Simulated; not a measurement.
# Zr2Ir2, r2SCAN +U: a self-consistent calculation at fixed positions

Program: an electronic-structure code (development build), plane waves with its own PAW datasets. The cell matches entry 1523583 of the Crystallography Open Database, at 0.977 times its volume per atom.

## Input

Lengths are in Å, energies in eV and positions fractional. Keys for the starting density, mixing and convergence are left out.

```yaml
crystal:
  lattice:
    - [3.29182267, 0.0, 0.0]
    - [0.0, 6.58364533, 0.0]
    - [0.0, 0.0, 3.29182267]
  atoms:
    - { symbol: Zr, position: [0.5, 0.25, 0.5], spin: 0.6 }
    - { symbol: Zr, position: [0.5, 0.75, 0.5], spin: 0.6 }
    - { symbol: Ir, position: [0.0, 0.0, 0.0], spin: 0.0 }
    - { symbol: Ir, position: [0.0, 0.5, 0.0], spin: -0.32 }
kpoints:
  mp_grid: { grid: [6, 3, 6], shift: [0.5, 0.0, 0.5] }
magnetization:
  spin_polarized: true
scf:
  occupations: { method: cold, width: 0.1422 }
hamiltonian:
  pseudopotentials: { kind: paw }
  xc: r2scan
  hubbard: { projectors: atomic, sites: [{ species: Ir, l: d, u_eff: 1.27 }] }
basis:
  ecutwfc: 500
```

## Result

- Free energy: -32289.5025 eV per cell, -8072.3756 eV per atom (its zero depends on the PAW datasets)
- Energy extrapolated to zero smearing: -32289.5016 eV per cell
- Valence electrons: 58
- k-points at the start of the run: 12
- Spin: collinear
- Total spin moment of the cell: about -1.1 μB

Electrons near each atom are the smooth valence density's integral over a sphere (radii in Å: Zr 1.40, Ir 1.40). The spheres may overlap, only waves up to 11 Å⁻¹ are summed, and the values aren't ionic charges. The spin moments are the program's own, from other spheres that don't overlap.

| Atom | Electrons | Spin moment, μB |
|---|---|---|
| Zr 1 | 10.09 | -0.09 |
| Zr 2 | 10.09 | -0.09 |
| Ir 3 | 16.12 | -0.41 |
| Ir 4 | 16.12 | -0.41 |

Long-wave Fourier components of the smooth valence density, as its integral over the cell times exp(-iG·r), in electrons:

| h k l | d, Å | Re | Im |
|---|---|---|---|
| 0 0 1 | 3.292 | 8.82 | 0.00 |
| 1 0 0 | 3.292 | 8.82 | 0.00 |
| 0 2 0 | 3.292 | 8.79 | 0.00 |
| 1 0 1 | 2.328 | 22.9 | 0.00 |
| 1 0 -1 | 2.328 | 22.9 | 0.00 |
| 0 2 1 | 2.328 | 22.8 | 0.00 |
| 0 2 -1 | 2.328 | 22.8 | 0.00 |
| 1 2 0 | 2.328 | 22.8 | 0.00 |
| 1 -2 0 | 2.328 | 22.8 | 0.00 |
| 1 2 1 | 1.901 | 4.47 | 0.00 |
| 1 2 -1 | 1.901 | 4.47 | 0.00 |
| 1 -2 1 | 1.901 | 4.47 | 0.00 |
| 1 -2 -1 | 1.901 | 4.47 | 0.00 |
| 0 0 2 | 1.646 | 11.3 | 0.00 |

This state isn't known to be the ground state.
